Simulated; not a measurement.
# Eu2Si2K2S8, PBE: a self-consistent calculation at fixed positions

Program: an electronic-structure code (development build), plane waves with its own PAW datasets. The cell is disordered. It was generated, and needn't be a real material.

## Input

Lengths are in Å, energies in eV and positions fractional. Keys for the starting density, mixing and convergence are left out.

```yaml
crystal:
  lattice:
    - [6.96137, -0.644569, 0.199639]
    - [0.233526, 7.522091, -1.440205]
    - [0.497198, -0.700004, 6.896279]
  atoms:
    - { symbol: Eu, position: [0.736128, 0.294966, 0.00894] }
    - { symbol: Eu, position: [0.099706, 0.08425, 0.481887] }
    - { symbol: Si, position: [0.121925, 0.528557, 0.006687] }
    - { symbol: Si, position: [0.491641, 0.95448, 0.068156] }
    - { symbol: K, position: [0.277766, 0.548518, 0.425189] }
    - { symbol: K, position: [0.758939, 0.498672, 0.578466] }
    - { symbol: S, position: [0.733368, 0.923815, 0.675307] }
    - { symbol: S, position: [0.39197, 0.023745, 0.761793] }
    - { symbol: S, position: [0.799317, 0.774992, 0.004228] }
    - { symbol: S, position: [0.478199, 0.616174, 0.027935] }
    - { symbol: S, position: [0.205043, 0.189539, 0.082094] }
    - { symbol: S, position: [0.518669, 0.902623, 0.404423] }
    - { symbol: S, position: [0.377754, 0.345925, 0.758508] }
    - { symbol: S, position: [0.147795, 0.843568, 0.923276] }
kpoints:
  mp_grid: { grid: [3, 3, 3], shift: [0.5, 0.5, 0.5] }
magnetization:
  spin_polarized: false
scf:
  occupations: { method: fermi_dirac }
  lower_state_search: "off"
hamiltonian:
  pseudopotentials: { kind: paw }
  xc: pbe
basis:
  ecutwfc: 420
```

## Result

- Free energy: -29084.0038 eV per cell, -2077.4288 eV per atom (its zero depends on the PAW datasets)
- Energy extrapolated to zero smearing: -29083.0226 eV per cell
- Valence electrons: 108
- k-points at the start of the run: 14
- Spin: not polarised

Electrons near each atom are the smooth valence density's integral over a sphere (radii in Å: Eu 1.40, Si 1.40, K 1.40, S 1.32). The spheres may overlap, only waves up to 11 Å⁻¹ are summed, and the values aren't ionic charges.

| Atom | Electrons |
|---|---|
| Eu 1 | 14.68 |
| Eu 2 | 14.65 |
| Si 3 | 2.95 |
| Si 4 | 3.10 |
| K 5 | 7.87 |
| K 6 | 7.85 |
| S 7 | 5.20 |
| S 8 | 5.29 |
| S 9 | 5.18 |
| S 10 | 5.28 |
| S 11 | 5.23 |
| S 12 | 5.21 |
| S 13 | 5.27 |
| S 14 | 5.19 |

Long-wave Fourier components of the smooth valence density, as its integral over the cell times exp(-iG·r), in electrons:

| h k l | d, Å | Re | Im |
|---|---|---|---|
| 0 1 0 | 7.344 | 6.25 | -9.64 |
| 1 0 0 | 6.948 | -3.45 | -2.16 |
| 0 0 1 | 6.635 | 5.65 | 6.96 |
| 0 1 -1 | 5.790 | -8.18 | -5.18 |
| 1 -1 0 | 5.141 | 5.21 | -2.95 |
| 1 0 1 | 5.042 | -12.6 | 10.5 |
| 1 1 0 | 4.958 | 6.87 | -13.2 |
| 1 -1 1 | 4.713 | -5.82 | -5.95 |
| 1 0 -1 | 4.587 | -2.27 | 15.3 |
| 0 1 1 | 4.357 | -5.95 | -1.51 |
| 1 1 -1 | 4.223 | 9.49 | 10.8 |
| 1 1 1 | 3.760 | 2.43 | 4.98 |
| 0 2 -1 | 3.675 | -21.3 | 9.77 |
| 0 2 0 | 3.672 | 7.96 | -0.21 |

This state isn't known to be the ground state.
